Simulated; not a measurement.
# KAuF5, r2SCAN: a self-consistent calculation at fixed positions

Program: an electronic-structure code (development build), plane waves with its own PAW datasets. The cell is a crystal's, with a point defect. It was generated, and needn't be a real material.

## Input

Lengths are in Å, energies in eV and positions fractional. Keys for the starting density, mixing and convergence are left out.

```yaml
crystal:
  lattice:
    - [3.737615, 2.247055, 2.418242]
    - [-3.727448, 2.275404, 2.377457]
    - [0.029634, -4.34745, 2.242538]
  atoms:
    - { symbol: K, position: [0.505084, 0.501685, 0.501895] }
    - { symbol: Au, position: [0.013557, 0.003542, 0.9848] }
    - { symbol: F, position: [0.953949, 0.296894, 0.31581] }
    - { symbol: F, position: [0.304573, 0.941983, 0.286712] }
    - { symbol: F, position: [0.0692, 0.704951, 0.756038] }
    - { symbol: F, position: [0.707439, 0.687714, 0.02328] }
    - { symbol: F, position: [0.74661, 0.082883, 0.696372] }
kpoints:
  mp_grid: { grid: [4, 4, 4], shift: [0.5, 0.0, 0.5] }
magnetization:
  spin_polarized: false
scf:
  occupations: { method: fermi_dirac }
  lower_state_search: "off"
hamiltonian:
  pseudopotentials: { kind: paw }
  xc: r2scan
basis:
  ecutwfc: 500
```

## Result

- Free energy: -18750.5576 eV per cell, -2678.6511 eV per atom (its zero depends on the PAW datasets)
- Energy extrapolated to zero smearing: -18750.4838 eV per cell
- Valence electrons: 63
- k-points at the start of the run: 32
- Spin: not polarised

Electrons near each atom are the smooth valence density's integral over a sphere (radii in Å: K 1.40, Au 1.40, F 0.96). The spheres may overlap, only waves up to 11 Å⁻¹ are summed, and the values aren't ionic charges.

| Atom | Electrons |
|---|---|
| K 1 | 7.83 |
| Au 2 | 18.42 |
| F 3 | 6.66 |
| F 4 | 6.67 |
| F 5 | 6.82 |
| F 6 | 6.61 |
| F 7 | 6.71 |

Long-wave Fourier components of the smooth valence density, as its integral over the cell times exp(-iG·r), in electrons:

| h k l | d, Å | Re | Im |
|---|---|---|---|
| 1 0 0 | 4.846 | 16.2 | 4.70 |
| 0 1 0 | 4.815 | 13.7 | 4.80 |
| 0 0 1 | 4.701 | 8.48 | 0.81 |
| 0 1 -1 | 3.805 | 20.1 | 7.32 |
| 1 0 -1 | 3.779 | 22.3 | -0.43 |
| 1 -1 0 | 3.732 | 10.9 | -0.60 |
| 1 1 0 | 3.168 | 16.3 | -5.82 |
| 1 0 1 | 3.077 | 8.14 | 5.87 |
| 0 1 1 | 3.047 | 7.56 | 8.30 |
| 1 1 -1 | 3.046 | 21.8 | -7.41 |
| 1 -1 1 | 2.942 | 14.0 | -3.47 |
| 1 -1 -1 | 2.904 | 14.3 | -4.10 |
| 2 0 0 | 2.423 | 7.59 | -2.49 |
| 0 2 0 | 2.407 | 7.75 | -4.71 |

This state isn't known to be the ground state.
